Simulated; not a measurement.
# I2Mo5TaS6, PBE: a self-consistent calculation at fixed positions

Program: an electronic-structure code (development build), plane waves with its own PAW datasets. The cell is a crystal's, with a point defect. It was generated, and needn't be a real material.

## Input

Lengths are in Å, energies in eV and positions fractional. Keys for the starting density, mixing and convergence are left out.

```yaml
crystal:
  lattice:
    - [6.426718, -0.075874, -0.018749]
    - [-0.572055, 6.265766, 0.205627]
    - [-0.508703, -0.314675, 6.605216]
  atoms:
    - { symbol: I, position: [0.203873, 0.193749, 0.189361] }
    - { symbol: I, position: [0.809421, 0.819403, 0.802161] }
    - { symbol: Mo, position: [0.222374, 0.437771, 0.558545] }
    - { symbol: Mo, position: [0.559764, 0.214757, 0.408052] }
    - { symbol: Mo, position: [0.413105, 0.541196, 0.231134] }
    - { symbol: Ta, position: [0.782063, 0.594453, 0.471231] }
    - { symbol: Mo, position: [0.450903, 0.803224, 0.592729] }
    - { symbol: Mo, position: [0.601078, 0.457474, 0.775994] }
    - { symbol: S, position: [0.3586, 0.107876, 0.706606] }
    - { symbol: S, position: [0.71028, 0.382361, 0.130132] }
    - { symbol: S, position: [0.123032, 0.71139, 0.363244] }
    - { symbol: S, position: [0.614375, 0.865499, 0.279435] }
    - { symbol: S, position: [0.270697, 0.633398, 0.868166] }
    - { symbol: S, position: [0.871072, 0.303939, 0.624539] }
kpoints:
  mp_grid: { grid: [3, 3, 3], shift: [0.0, 0.0, 0.5] }
magnetization:
  spin_polarized: false
scf:
  occupations: { method: fermi_dirac }
  lower_state_search: "off"
hamiltonian:
  pseudopotentials: { kind: paw }
  xc: pbe
basis:
  ecutwfc: 420
```

## Result

- Free energy: -55155.8105 eV per cell, -3939.7008 eV per atom (its zero depends on the PAW datasets)
- Energy extrapolated to zero smearing: -55155.7092 eV per cell
- Valence electrons: 153
- k-points at the start of the run: 14
- Spin: not polarised

Electrons near each atom are the smooth valence density's integral over a sphere (radii in Å: I 1.40, Mo 1.40, Ta 1.40, S 1.32). The spheres may overlap, only waves up to 11 Å⁻¹ are summed, and the values aren't ionic charges.

| Atom | Electrons |
|---|---|
| I 1 | 15.33 |
| I 2 | 15.38 |
| Mo 3 | 13.14 |
| Mo 4 | 13.16 |
| Mo 5 | 13.27 |
| Ta 6 | 11.98 |
| Mo 7 | 13.27 |
| Mo 8 | 13.12 |
| S 9 | 5.62 |
| S 10 | 5.62 |
| S 11 | 5.70 |
| S 12 | 5.70 |
| S 13 | 5.51 |
| S 14 | 5.88 |

Long-wave Fourier components of the smooth valence density, as its integral over the cell times exp(-iG·r), in electrons:

| h k l | d, Å | Re | Im |
|---|---|---|---|
| 0 0 1 | 6.611 | -31.2 | 2.32 |
| 1 0 0 | 6.373 | -30.7 | -0.44 |
| 0 1 0 | 6.261 | -28.1 | 1.68 |
| 1 0 -1 | 4.784 | 28.7 | -2.76 |
| 1 -1 0 | 4.717 | 22.0 | -0.45 |
| 0 1 -1 | 4.582 | 28.0 | -1.65 |
| 0 1 1 | 4.510 | -10.1 | -1.55 |
| 1 0 1 | 4.414 | -8.22 | 2.16 |
| 1 1 0 | 4.251 | -7.62 | 1.51 |
| 1 -1 -1 | 3.929 | 16.2 | 0.02 |
| 1 -1 1 | 3.757 | 15.2 | -2.15 |
| 1 1 -1 | 3.685 | 9.13 | -0.15 |
| 1 1 1 | 3.475 | 7.48 | -2.11 |
| 0 0 2 | 3.305 | -19.2 | -3.86 |

This state isn't known to be the ground state.
